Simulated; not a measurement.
# Nb2As2Se2Mn2P2Li2, r2SCAN +U: a self-consistent calculation at fixed positions

Program: an electronic-structure code (development build), plane waves with its own PAW datasets. The cell is a stack of two films. It was generated, and needn't be a real material.

## Input

Lengths are in Å, energies in eV and positions fractional. Keys for the starting density, mixing and convergence are left out.

```yaml
crystal:
  lattice:
    - [3.667485, 0.060479, -0.020651]
    - [-0.071416, -4.697864, -0.086436]
    - [-0.069645, 0.246857, 13.026524]
  atoms:
    - { symbol: Nb, position: [0.361229, 0.11413, 0.177924] }
    - { symbol: Nb, position: [0.849862, 0.602212, 0.445226] }
    - { symbol: As, position: [0.84276, 0.781883, 0.063405] }
    - { symbol: As, position: [0.846799, 0.338316, 0.069064] }
    - { symbol: Se, position: [0.309718, 0.6054, 0.27221] }
    - { symbol: Se, position: [0.812164, 0.117232, 0.352479] }
    - { symbol: Mn, position: [0.516033, 0.551204, 0.903753] }
    - { symbol: Mn, position: [0.98857, 0.053151, 0.91035] }
    - { symbol: P, position: [0.031101, 0.542396, 0.79178] }
    - { symbol: P, position: [0.497241, 0.039825, 0.554147] }
    - { symbol: Li, position: [0.506911, 0.589546, 0.667131] }
    - { symbol: Li, position: [0.985445, 0.044034, 0.684884] }
kpoints:
  mp_grid: { grid: [5, 4, 2], shift: [0.5, 0.5, 0.5] }
magnetization:
  spin_polarized: false
scf:
  occupations: { method: fermi_dirac }
  lower_state_search: "off"
hamiltonian:
  pseudopotentials: { kind: paw }
  xc: r2scan
  hubbard:
    projectors: all-electron-ortho-atomic
    sites: [{ species: Mn, l: d, u_eff: 5.58 }]
basis:
  ecutwfc: 500
```

## Result

- Free energy: -39540.0798 eV per cell, -3295.0067 eV per atom (its zero depends on the PAW datasets)
- Energy extrapolated to zero smearing: -39539.9893 eV per cell
- Valence electrons: 134
- k-points at the start of the run: 20
- Spin: not polarised

Electrons near each atom are the smooth valence density's integral over a sphere (radii in Å: Nb 1.40, As 1.40, Se 1.40, Mn 1.40, P 1.39, Li 1.40). The spheres may overlap, only waves up to 11 Å⁻¹ are summed, and the values aren't ionic charges.

| Atom | Electrons |
|---|---|
| Nb 1 | 11.30 |
| Nb 2 | 10.98 |
| As 3 | 14.65 |
| As 4 | 14.80 |
| Se 5 | 15.13 |
| Se 6 | 15.15 |
| Mn 7 | 14.40 |
| Mn 8 | 14.25 |
| P 9 | 4.62 |
| P 10 | 4.26 |
| Li 11 | 2.79 |
| Li 12 | 2.75 |

Eigenvalues of the Hubbard occupation matrices (for one spin):

- Mn 7 3d: 0.05 0.10 0.83 0.94 0.96
- Mn 8 3d: 0.02 0.12 0.93 0.94 0.96

Long-wave Fourier components of the smooth valence density, as its integral over the cell times exp(-iG·r), in electrons:

| h k l | d, Å | Re | Im |
|---|---|---|---|
| 0 0 1 | 13.019 | 27.5 | -27.7 |
| 0 0 2 | 6.510 | 9.16 | 16.7 |
| 0 1 0 | 4.694 | -4.82 | 0.81 |
| 0 1 -1 | 4.469 | 2.13 | -0.12 |
| 0 1 1 | 4.363 | -4.81 | -3.23 |
| 0 0 3 | 4.340 | 7.63 | 2.26 |
| 0 1 -2 | 3.877 | 1.63 | 5.84 |
| 0 1 2 | 3.741 | -0.93 | -1.22 |
| 1 0 0 | 3.666 | 12.4 | 20.7 |
| 1 0 -1 | 3.540 | 5.07 | 4.63 |
| 1 0 1 | 3.518 | 7.34 | 4.55 |
| 0 0 4 | 3.255 | -17.1 | -3.58 |
| 0 1 -3 | 3.248 | 5.50 | -1.61 |
| 1 0 -2 | 3.211 | 17.7 | 24.8 |

This state isn't known to be the ground state.
